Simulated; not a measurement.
# Ni3S2Pb2, PBE: a self-consistent calculation at fixed positions

Program: an electronic-structure code (development build), plane waves with its own PAW datasets. The cell is a known structure type with other elements put in, at an estimated volume. It was generated, and needn't be a real material.

## Input

Lengths are in Å, energies in eV and positions fractional. Keys for the starting density, mixing and convergence are left out.

```yaml
crystal:
  lattice:
    - [2.731752, 4.731529, 0.0]
    - [-2.731752, 4.731529, 0.0]
    - [0.0, -3.154352, 4.632116]
  atoms:
    - { symbol: Ni, position: [0.0, 0.0, 0.5] }
    - { symbol: Ni, position: [0.5, 0.0, 0.5] }
    - { symbol: Ni, position: [0.0, 0.5, 0.5] }
    - { symbol: S, position: [0.2809, 0.2809, 0.8427] }
    - { symbol: S, position: [0.7191, 0.7191, 0.1573] }
    - { symbol: Pb, position: [0.5, 0.5, 0.5] }
    - { symbol: Pb, position: [0.0, 0.0, 0.0] }
kpoints:
  mp_grid: { grid: [4, 4, 4], shift: [0.0, 0.0, 0.5] }
magnetization:
  spin_polarized: false
scf:
  occupations: { method: cold, width: 0.2082 }
  lower_state_search: "off"
hamiltonian:
  pseudopotentials: { kind: paw }
  xc: pbe
basis:
  ecutwfc: 420
```

## Result

- Free energy: -43138.1210 eV per cell, -6162.5887 eV per atom (its zero depends on the PAW datasets)
- Energy extrapolated to zero smearing: -43138.1309 eV per cell
- Valence electrons: 94
- k-points at the start of the run: 10
- Spin: not polarised

Electrons near each atom are the smooth valence density's integral over a sphere (radii in Å: Ni 1.38, S 1.32, Pb 1.40). The spheres may overlap, only waves up to 11 Å⁻¹ are summed, and the values aren't ionic charges.

| Atom | Electrons |
|---|---|
| Ni 1 | 17.90 |
| Ni 2 | 17.90 |
| Ni 3 | 17.90 |
| S 4 | 5.45 |
| S 5 | 5.45 |
| Pb 6 | 12.07 |
| Pb 7 | 12.02 |

Long-wave Fourier components of the smooth valence density, as its integral over the cell times exp(-iG·r), in electrons:

| h k l | d, Å | Re | Im |
|---|---|---|---|
| 0 0 1 | 4.632 | -42.9 | 0.00 |
| 0 1 0 | 4.479 | 14.1 | 0.00 |
| 1 0 0 | 4.479 | 14.1 | 0.00 |
| 1 1 -1 | 4.479 | 14.1 | 0.00 |
| 0 1 -1 | 3.911 | -3.21 | 0.00 |
| 1 0 -1 | 3.911 | -3.21 | 0.00 |
| 1 1 0 | 3.911 | -3.21 | 0.00 |
| 0 1 1 | 2.800 | 3.93 | 0.00 |
| 1 0 1 | 2.800 | 3.93 | 0.00 |
| 1 1 -2 | 2.800 | 3.93 | 0.00 |
| 1 -1 0 | 2.732 | 4.75 | 0.00 |
| 1 2 -1 | 2.732 | 4.75 | 0.00 |
| 2 1 -1 | 2.732 | 4.75 | 0.00 |
| 0 1 -2 | 2.396 | 9.21 | 0.00 |

This state isn't known to be the ground state.
